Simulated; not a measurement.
# InNDy3Cs2H4Mg, r2SCAN: a self-consistent calculation at fixed positions

Program: an electronic-structure code (development build), plane waves with its own PAW datasets. The cell is a stack of two films. It was generated, and needn't be a real material.

## Input

Lengths are in Å, energies in eV and positions fractional. Keys for the starting density, mixing and convergence are left out.

```yaml
crystal:
  lattice:
    - [4.681975, -0.049657, 0.004158]
    - [0.049657, -4.584802, -0.059127]
    - [0.011467, 0.163039, 13.094214]
  atoms:
    - { symbol: In, position: [0.122395, 0.45657, 0.314867] }
    - { symbol: "N", position: [0.659469, 0.95856, 0.113511] }
    - { symbol: Dy, position: [0.136619, 0.954143, 0.102825] }
    - { symbol: Dy, position: [0.630026, 0.888318, 0.304585] }
    - { symbol: Dy, position: [0.638327, 0.446725, 0.114017] }
    - { symbol: Cs, position: [0.085156, 0.969541, 0.836959] }
    - { symbol: Cs, position: [0.085505, 0.959501, 0.542752] }
    - { symbol: H, position: [0.535604, 0.982887, 0.694103] }
    - { symbol: H, position: [0.081423, 0.46925, 0.694174] }
    - { symbol: Mg, position: [0.602138, 0.495589, 0.703231] }
    - { symbol: H, position: [0.562053, 0.459988, 0.539448] }
    - { symbol: H, position: [0.576981, 0.453946, 0.849572] }
kpoints:
  mp_grid: { grid: [4, 4, 2], shift: [0.5, 0.0, 0.0] }
magnetization:
  spin_polarized: false
scf:
  occupations: { method: gaussian, width: 0.0256 }
hamiltonian:
  pseudopotentials: { kind: paw }
  xc: r2scan
basis:
  ecutwfc: 500
```

## Result

- Free energy: -51201.9917 eV per cell, -4266.8326 eV per atom (its zero depends on the PAW datasets)
- Energy extrapolated to zero smearing: -51201.9819 eV per cell
- Valence electrons: 110
- k-points at the start of the run: 16
- Spin: not polarised

Electrons near each atom are the smooth valence density's integral over a sphere (radii in Å: In 1.40, N 1.02, Dy 1.40, Cs 1.40, H 0.66, Mg 1.40). The spheres may overlap, only waves up to 11 Å⁻¹ are summed, and the values aren't ionic charges.

| Atom | Electrons |
|---|---|
| In 1 | 11.52 |
| N 2 | 4.90 |
| Dy 3 | 17.97 |
| Dy 4 | 17.82 |
| Dy 5 | 17.99 |
| Cs 6 | 6.70 |
| Cs 7 | 6.70 |
| H 8 | 0.62 |
| H 9 | 0.62 |
| Mg 10 | 8.76 |
| H 11 | 0.59 |
| H 12 | 0.62 |

Long-wave Fourier components of the smooth valence density, as its integral over the cell times exp(-iG·r), in electrons:

| h k l | d, Å | Re | Im |
|---|---|---|---|
| 0 0 1 | 13.091 | 14.6 | -35.8 |
| 0 0 2 | 6.545 | -19.5 | -23.1 |
| 1 0 0 | 4.681 | -4.89 | 8.31 |
| 0 1 0 | 4.583 | 7.01 | 9.44 |
| 1 0 1 | 4.411 | 5.35 | 4.25 |
| 1 0 -1 | 4.405 | -5.72 | -2.11 |
| 0 0 3 | 4.364 | 3.57 | -20.8 |
| 0 1 -1 | 4.360 | -2.06 | 5.25 |
| 0 1 1 | 4.292 | 10.8 | -9.96 |
| 1 0 2 | 3.812 | 15.3 | -3.91 |
| 1 0 -2 | 3.804 | 5.76 | -14.6 |
| 0 1 -2 | 3.800 | 11.5 | -6.69 |
| 0 1 2 | 3.710 | 3.33 | -1.97 |
| 1 1 0 | 3.311 | 12.4 | -12.4 |

This state isn't known to be the ground state.
